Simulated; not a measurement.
# Mg4Cl8O8H16, r2SCAN: a self-consistent calculation at fixed positions

Program: an electronic-structure code (development build), plane waves with its own PAW datasets. The cell is strained, with displaced atoms. It was generated, and needn't be a real material.

## Input

Lengths are in Å, energies in eV and positions fractional. Keys for the starting density, mixing and convergence are left out.

```yaml
crystal:
  lattice:
    - [6.730906, -0.051099, 3.376634]
    - [4.27257, -4.220706, -3.440775]
    - [0.542301, 8.432815, -3.462847]
  atoms:
    - { symbol: Mg, position: [0.993412, 0.003561, 0.007584] }
    - { symbol: Mg, position: [0.481393, 0.015807, 0.501159] }
    - { symbol: Mg, position: [0.245062, 0.526214, 0.75823] }
    - { symbol: Mg, position: [0.753668, 0.5215, 0.242477] }
    - { symbol: Cl, position: [0.07335, 0.336517, 0.184308] }
    - { symbol: Cl, position: [0.562542, 0.340012, 0.674693] }
    - { symbol: Cl, position: [0.34409, 0.832438, 0.931642] }
    - { symbol: Cl, position: [0.840016, 0.831376, 0.415711] }
    - { symbol: Cl, position: [0.167366, 0.172413, 0.582128] }
    - { symbol: Cl, position: [0.66586, 0.173735, 0.078093] }
    - { symbol: Cl, position: [0.427229, 0.67101, 0.325877] }
    - { symbol: Cl, position: [0.943119, 0.639838, 0.828576] }
    - { symbol: O, position: [0.072916, 0.877603, 0.181538] }
    - { symbol: O, position: [0.561718, 0.889638, 0.688089] }
    - { symbol: O, position: [0.313651, 0.371947, 0.924428] }
    - { symbol: O, position: [0.794448, 0.384749, 0.42631] }
    - { symbol: O, position: [0.183311, 0.643585, 0.575274] }
    - { symbol: O, position: [0.693648, 0.593388, 0.059077] }
    - { symbol: O, position: [0.440871, 0.113398, 0.320416] }
    - { symbol: O, position: [0.941357, 0.114116, 0.826316] }
    - { symbol: H, position: [0.175138, 0.814908, 0.217082] }
    - { symbol: H, position: [0.674586, 0.8191, 0.719299] }
    - { symbol: H, position: [0.438684, 0.309001, 0.966578] }
    - { symbol: H, position: [0.919604, 0.329269, 0.466477] }
    - { symbol: H, position: [0.478072, 0.86216, 0.742417] }
    - { symbol: H, position: [0.223305, 0.376688, 0.997205] }
    - { symbol: H, position: [0.986438, 0.891306, 0.248885] }
    - { symbol: H, position: [0.736316, 0.381641, 0.494663] }
    - { symbol: H, position: [0.061903, 0.700546, 0.533348] }
    - { symbol: H, position: [0.590776, 0.692335, 0.03548] }
    - { symbol: H, position: [0.323658, 0.19307, 0.282923] }
    - { symbol: H, position: [0.822822, 0.180649, 0.782472] }
    - { symbol: H, position: [0.270111, 0.621977, 0.495485] }
    - { symbol: H, position: [0.005574, 0.115244, 0.746162] }
    - { symbol: H, position: [0.789633, 0.622724, 0.994792] }
    - { symbol: H, position: [0.518471, 0.109095, 0.244394] }
kpoints:
  mp_grid: { grid: [3, 3, 2], shift: [0.0, 0.5, 0.0] }
magnetization:
  spin_polarized: false
scf:
  occupations: { method: cold, width: 0.0251 }
  lower_state_search: "off"
hamiltonian:
  pseudopotentials: { kind: paw }
  xc: r2scan
basis:
  ecutwfc: 500
```

## Result

- Free energy: -21205.9188 eV per cell, -589.0533 eV per atom (its zero depends on the PAW datasets)
- Energy extrapolated to zero smearing: -21205.9188 eV per cell
- Valence electrons: 160
- k-points at the start of the run: 10
- Spin: not polarised

Electrons near each atom are the smooth valence density's integral over a sphere (radii in Å: Mg 1.40, Cl 1.28, O 0.95, H 0.66). The spheres may overlap, only waves up to 11 Å⁻¹ are summed, and the values aren't ionic charges.

| Atom | Electrons |
|---|---|
| Mg 1 | 9.29 |
| Mg 2 | 9.34 |
| Mg 3 | 9.44 |
| Mg 4 | 9.54 |
| Cl 5 | 6.32 |
| Cl 6 | 6.32 |
| Cl 7 | 6.31 |
| Cl 8 | 6.31 |
| Cl 9 | 6.31 |
| Cl 10 | 6.31 |
| Cl 11 | 6.32 |
| Cl 12 | 6.33 |
| O 13 | 6.25 |
| O 14 | 6.14 |
| O 15 | 6.02 |
| O 16 | 6.20 |
| O 17 | 6.06 |
| O 18 | 6.05 |
| O 19 | 6.10 |
| O 20 | 6.10 |
| H 21 | 1.48 |
| H 22 | 1.26 |
| H 23 | 1.00 |
| H 24 | 1.05 |
| H 25 | 1.10 |
| H 26 | 0.98 |
| H 27 | 1.21 |
| H 28 | 1.56 |
| H 29 | 1.09 |
| H 30 | 1.24 |
| H 31 | 1.06 |
| H 32 | 1.06 |
| H 33 | 1.01 |
| H 34 | 1.16 |
| H 35 | 0.78 |
| H 36 | 1.10 |

Long-wave Fourier components of the smooth valence density, as its integral over the cell times exp(-iG·r), in electrons:

| h k l | d, Å | Re | Im |
|---|---|---|---|
| 0 0 1 | 8.594 | 1.61 | -0.43 |
| 1 0 0 | 7.100 | 0.08 | -1.43 |
| 0 1 0 | 6.189 | -0.71 | 1.04 |
| 0 1 -1 | 6.007 | -1.86 | 0.55 |
| 1 1 0 | 5.613 | 0.66 | -0.72 |
| 1 1 -1 | 5.508 | 37.5 | -1.41 |
| 1 0 -1 | 5.506 | -1.71 | 2.26 |
| 1 0 1 | 5.442 | 32.8 | 0.95 |
| 0 1 1 | 4.403 | -1.43 | -1.03 |
| 0 0 2 | 4.297 | -1.25 | 0.86 |
| 0 1 -2 | 4.211 | 21.9 | -1.25 |
| 1 1 1 | 4.166 | -1.43 | 0.29 |
| 1 -1 0 | 4.078 | -2.63 | -4.15 |
| 1 1 -2 | 4.041 | 3.12 | 1.03 |

This state isn't known to be the ground state.
